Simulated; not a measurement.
# Na6Pb2C4, a composed functional: a self-consistent calculation at fixed positions

Program: an electronic-structure code (development build), plane waves with its own PAW datasets. The cell is a known structure type with other elements put in, at an estimated volume, with no exact symmetry. It was generated, and needn't be a real material.

## Input

Lengths are in Å, energies in eV and positions fractional. Keys for the starting density, mixing and convergence are left out.

```yaml
crystal:
  lattice:
    - [1.72388774, 3.0648428, -0.05220085]
    - [-1.69305208, 3.04704063, 0.01716741]
    - [-0.4295824, -0.1252569, 21.4906427]
  atoms:
    - { symbol: Na, position: [0.326656, 0.309412, 0.11992] }
    - { symbol: Na, position: [0.644209, 0.656112, 0.628848] }
    - { symbol: Na, position: [0.350771, 0.311465, 0.360058] }
    - { symbol: Na, position: [0.670927, 0.663253, 0.859802] }
    - { symbol: Na, position: [0.98357, 0.006005, 0.493506] }
    - { symbol: Na, position: [0.032635, 0.933463, 0.000328] }
    - { symbol: Pb, position: [0.061247, 0.037349, 0.756089] }
    - { symbol: Pb, position: [0.870667, 0.070611, 0.245274] }
    - { symbol: C, position: [0.697048, 0.561883, 0.075885] }
    - { symbol: C, position: [0.272046, 0.330124, 0.564058] }
    - { symbol: C, position: [0.616403, 0.731583, 0.431666] }
    - { symbol: C, position: [0.387709, 0.221679, 0.923419] }
kpoints:
  mp_grid: { grid: [6, 6, 1], shift: [0.5, 0.0, 0.5] }
magnetization:
  spin_polarized: false
scf:
  occupations: { method: fermi_dirac }
  lower_state_search: "off"
hamiltonian:
  pseudopotentials: { kind: paw }
  xc: { exchange: pbe, correlation: lda }
basis:
  ecutwfc: 420
```

## Result

- Free energy: -34000.2985 eV per cell, -2833.3582 eV per atom (its zero depends on the PAW datasets)
- Energy extrapolated to zero smearing: -34000.1081 eV per cell
- Valence electrons: 98
- k-points at the start of the run: 18
- Spin: not polarised

Electrons near each atom are the smooth valence density's integral over a sphere (radii in Å: Na 1.40, Pb 1.40, C 1.06). The spheres may overlap, only waves up to 11 Å⁻¹ are summed, and the values aren't ionic charges.

| Atom | Electrons |
|---|---|
| Na 1 | 8.72 |
| Na 2 | 8.44 |
| Na 3 | 8.45 |
| Na 4 | 8.58 |
| Na 5 | 8.56 |
| Na 6 | 8.43 |
| Pb 7 | 12.07 |
| Pb 8 | 12.04 |
| C 9 | 3.31 |
| C 10 | 3.22 |
| C 11 | 3.23 |
| C 12 | 3.22 |

Long-wave Fourier components of the smooth valence density, as its integral over the cell times exp(-iG·r), in electrons:

| h k l | d, Å | Re | Im |
|---|---|---|---|
| 0 0 1 | 21.477 | 1.07 | -0.10 |
| 0 0 2 | 10.738 | -2.35 | 0.77 |
| 0 0 3 | 7.159 | -2.87 | -2.17 |
| 0 0 4 | 5.369 | 4.47 | -5.35 |
| 0 0 5 | 4.295 | 0.55 | -3.07 |
| 0 0 6 | 3.579 | -5.68 | 3.71 |
| 0 0 7 | 3.068 | -5.22 | 0.37 |
| 1 1 0 | 3.056 | 7.92 | -2.66 |
| 1 1 -1 | 3.030 | -21.0 | 1.86 |
| 1 1 1 | 3.021 | 20.7 | 0.74 |
| 1 0 0 | 2.994 | 6.33 | 1.74 |
| 1 0 -1 | 2.982 | 6.01 | -2.76 |
| 0 1 0 | 2.969 | 11.4 | -4.71 |
| 0 1 1 | 2.952 | -15.8 | -0.10 |

This state isn't known to be the ground state.
